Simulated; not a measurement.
# Se4CdIn2, r2SCAN0: a self-consistent calculation at fixed positions

Program: an electronic-structure code (development build), plane waves with its own PAW datasets. The cell is a known structure type with other elements put in, then strained and with its atoms displaced. It was generated, and needn't be a real material.

## Input

Lengths are in Å, energies in eV and positions fractional. Keys for the starting density, mixing and convergence are left out.

```yaml
crystal:
  lattice:
    - [-0.135153, 6.175545, -0.036721]
    - [6.300484, -0.135153, 0.229511]
    - [2.869819, 3.05425, -5.291724]
  atoms:
    - { symbol: Se, position: [0.365542, 0.371068, 0.744809] }
    - { symbol: Se, position: [0.629282, 0.11552, 0.267689] }
    - { symbol: Se, position: [0.887761, 0.874275, 0.750495] }
    - { symbol: Se, position: [0.124244, 0.625443, 0.261323] }
    - { symbol: Cd, position: [0.48957, 0.49471, 0.012709] }
    - { symbol: In, position: [0.749203, 0.232704, 0.505306] }
    - { symbol: In, position: [0.997872, 0.998772, 0.003538] }
kpoints:
  mp_grid: { grid: [2, 2, 2], shift: [0, 0, 0] }
magnetization:
  spin_polarized: false
scf:
  occupations: { method: methfessel_paxton, width: 0.0269 }
hamiltonian:
  pseudopotentials: { kind: paw }
  xc: r2scan0
basis:
  ecutwfc: 500
```

## Result

The hybrid ran on the mesh above. Its free energy and density were then corrected to a 4×3×4 mesh, by adding the change that an r2SCAN run showed between the two meshes.

- Free energy: -41405.6240 eV per cell, -5915.0891 eV per atom (its zero depends on the PAW datasets)
- Valence electrons: 110
- k-points at the start of the run: 8
- Spin: not polarised

Electrons near each atom are the smooth valence density's integral over a sphere (radii in Å: Se 1.40, Cd 1.40, In 1.40). The spheres may overlap, only waves up to 11 Å⁻¹ are summed, and the values aren't ionic charges.

| Atom | Electrons |
|---|---|
| Se 1 | 15.10 |
| Se 2 | 15.19 |
| Se 3 | 15.10 |
| Se 4 | 15.06 |
| Cd 5 | 18.71 |
| In 6 | 11.51 |
| In 7 | 11.50 |

Long-wave Fourier components of the smooth valence density, as the integral over the cell of the density times exp(-iG·r), in electrons:

| h k l | d, Å | Re | Im |
|---|---|---|---|
| 0 1 0 | 5.612 | -4.83 | -10.6 |
| 0 0 1 | 5.377 | 14.2 | -1.15 |
| 1 0 1 | 5.375 | -4.68 | -9.35 |
| 1 0 0 | 5.330 | -5.06 | 8.33 |
| 0 1 1 | 5.254 | -6.76 | 11.4 |
| 1 -1 0 | 4.499 | 16.2 | 2.00 |
| 1 1 1 | 4.311 | 16.1 | -2.90 |
| 1 -1 1 | 3.559 | 35.3 | 46.0 |
| 1 1 0 | 3.440 | 30.7 | 49.9 |
| 1 -1 -1 | 3.351 | 31.0 | -45.4 |
| 1 1 2 | 3.292 | 27.3 | -46.5 |
| 0 1 -1 | 3.220 | -7.97 | 7.23 |
| 0 2 1 | 3.141 | -15.6 | 0.97 |
| 1 0 2 | 3.113 | -8.26 | 9.55 |

This state isn't known to be the ground state.
